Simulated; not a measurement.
# VF3K, PBE: a self-consistent calculation at fixed positions

Program: an electronic-structure code (development build), plane waves with its own PAW datasets. The cell is strained, with displaced atoms. It was generated, and needn't be a real material.

## Input

Lengths are in Å, energies in eV and positions fractional. Keys for the starting density, mixing and convergence are left out.

```yaml
crystal:
  lattice:
    - [4.184467, -0.041031, 0.036932]
    - [-0.041031, 4.089636, -0.047878]
    - [0.036932, -0.047878, 4.068957]
  atoms:
    - { symbol: V, position: [0.512732, 0.493255, 0.534885] }
    - { symbol: F, position: [0.51155, 0.51029, 0.005058] }
    - { symbol: F, position: [0.997467, 0.476489, 0.489803] }
    - { symbol: F, position: [0.495446, 0.004263, 0.502878] }
    - { symbol: K, position: [0.993153, 0.016702, 0.018955] }
kpoints:
  mp_grid: { grid: [4, 5, 5], shift: [0.0, 0.0, 0.0] }
magnetization:
  spin_polarized: false
scf:
  occupations: { method: tetrahedron }
  lower_state_search: "off"
hamiltonian:
  pseudopotentials: { kind: paw }
  xc: pbe
basis:
  ecutwfc: 420
```

## Result

- Free energy: -6878.3771 eV per cell, -1375.6754 eV per atom (its zero depends on the PAW datasets)
- Valence electrons: 43
- k-points at the start of the run: 51
- Spin: not polarised

Electrons near each atom are the smooth valence density's integral over a sphere (radii in Å: V 1.40, F 0.96, K 1.40). The spheres may overlap, only waves up to 11 Å⁻¹ are summed, and the values aren't ionic charges.

| Atom | Electrons |
|---|---|
| V 1 | 12.51 |
| F 2 | 6.74 |
| F 3 | 6.72 |
| F 4 | 6.73 |
| K 5 | 7.84 |

Long-wave Fourier components of the smooth valence density, as its integral over the cell times exp(-iG·r), in electrons:

| h k l | d, Å | Re | Im |
|---|---|---|---|
| 1 0 0 | 4.183 | -9.81 | 1.46 |
| 0 1 0 | 4.088 | -9.76 | -1.77 |
| 0 0 1 | 4.068 | -9.63 | 0.92 |
| 1 -1 0 | 2.953 | 7.75 | 0.09 |
| 1 0 1 | 2.942 | 7.45 | -2.65 |
| 0 1 -1 | 2.918 | 7.44 | 2.89 |
| 1 1 0 | 2.896 | 7.66 | -2.25 |
| 1 0 -1 | 2.891 | 7.52 | 2.66 |
| 0 1 1 | 2.851 | 7.23 | -0.62 |
| 1 -1 1 | 2.423 | 11.6 | 2.20 |
| 1 1 -1 | 2.364 | 11.0 | -0.98 |
| 1 -1 -1 | 2.357 | 10.7 | -0.12 |
| 1 1 1 | 2.354 | 10.9 | 1.28 |
| 2 0 0 | 2.092 | 21.7 | -0.93 |

This state isn't known to be the ground state.
